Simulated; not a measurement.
# Ti4N4Br4, a composed functional: a self-consistent calculation at fixed positions

Program: an electronic-structure code (development build), plane waves with its own PAW datasets. The cell is a slab in vacuum. It was generated, and needn't be a real material.

## Input

Lengths are in Å, energies in eV and positions fractional. Keys for the starting density, mixing and convergence are left out.

```yaml
crystal:
  lattice:
    - [3.960422, 0.0, 0.0]
    - [0.003054, -8.261862, 0.0]
    - [0.0, 0.0, 16.112844]
  atoms:
    - { symbol: Ti, position: [0.964461, 0.07527, 0.058159] }
    - { symbol: Ti, position: [0.021519, 0.069238, 0.256334] }
    - { symbol: Ti, position: [0.490402, 0.897774, 0.153752] }
    - { symbol: Ti, position: [0.495657, 0.906348, 0.376842] }
    - { symbol: "N", position: [0.015075, 0.918709, 0.153404] }
    - { symbol: "N", position: [0.99193, 0.908225, 0.375182] }
    - { symbol: "N", position: [0.518992, 0.037114, 0.050365] }
    - { symbol: "N", position: [0.451693, 0.032663, 0.270682] }
    - { symbol: Br, position: [0.936713, 0.334959, 0.143734] }
    - { symbol: Br, position: [0.01389, 0.312024, 0.36493] }
    - { symbol: Br, position: [0.513549, 0.677542, 0.044807] }
    - { symbol: Br, position: [0.460851, 0.667991, 0.258622] }
kpoints:
  mp_grid: { grid: [5, 2, 1], shift: [0.0, 0.0, 0.0] }
magnetization:
  spin_polarized: false
scf:
  occupations: { method: fermi_dirac }
  lower_state_search: "off"
hamiltonian:
  pseudopotentials: { kind: paw }
  xc: { exchange: r2scan, correlation: pbesol }
basis:
  ecutwfc: 500
```

## Result

- Free energy: -22784.6490 eV per cell, -1898.7208 eV per atom (its zero depends on the PAW datasets)
- Energy extrapolated to zero smearing: -22784.6454 eV per cell
- Valence electrons: 96
- k-points at the start of the run: 6
- Spin: not polarised

Electrons near each atom are the smooth valence density's integral over a sphere (radii in Å: Ti 1.40, N 1.02, Br 1.40). The spheres may overlap, only waves up to 11 Å⁻¹ are summed, and the values aren't ionic charges.

| Atom | Electrons |
|---|---|
| Ti 1 | 11.33 |
| Ti 2 | 11.43 |
| Ti 3 | 11.48 |
| Ti 4 | 11.06 |
| N 5 | 5.04 |
| N 6 | 4.82 |
| N 7 | 4.95 |
| N 8 | 5.08 |
| Br 9 | 6.07 |
| Br 10 | 6.07 |
| Br 11 | 6.11 |
| Br 12 | 6.11 |

Long-wave Fourier components of the smooth valence density, as the integral over the cell of the density times exp(-iG·r), in electrons:

| h k l | d, Å | Re | Im |
|---|---|---|---|
| 0 0 1 | 16.113 | 18.0 | -66.9 |
| 0 1 0 | 8.262 | 43.4 | 5.82 |
| 0 0 2 | 8.056 | -12.0 | -9.50 |
| 0 1 1 | 7.352 | 11.5 | -31.2 |
| 0 1 -1 | 7.352 | 3.54 | 30.1 |
| 0 1 2 | 5.768 | -6.60 | -4.99 |
| 0 1 -2 | 5.768 | -5.00 | 3.53 |
| 0 0 3 | 5.371 | 10.2 | -16.5 |
| 0 1 3 | 4.503 | 6.65 | -9.84 |
| 0 1 -3 | 4.503 | 2.61 | 6.40 |
| 0 2 0 | 4.131 | 17.7 | 6.31 |
| 0 0 4 | 4.028 | -10.4 | -11.6 |
| 0 2 1 | 4.002 | 12.2 | -24.9 |
| 0 2 -1 | 4.002 | -2.37 | 0.40 |

This state isn't known to be the ground state.
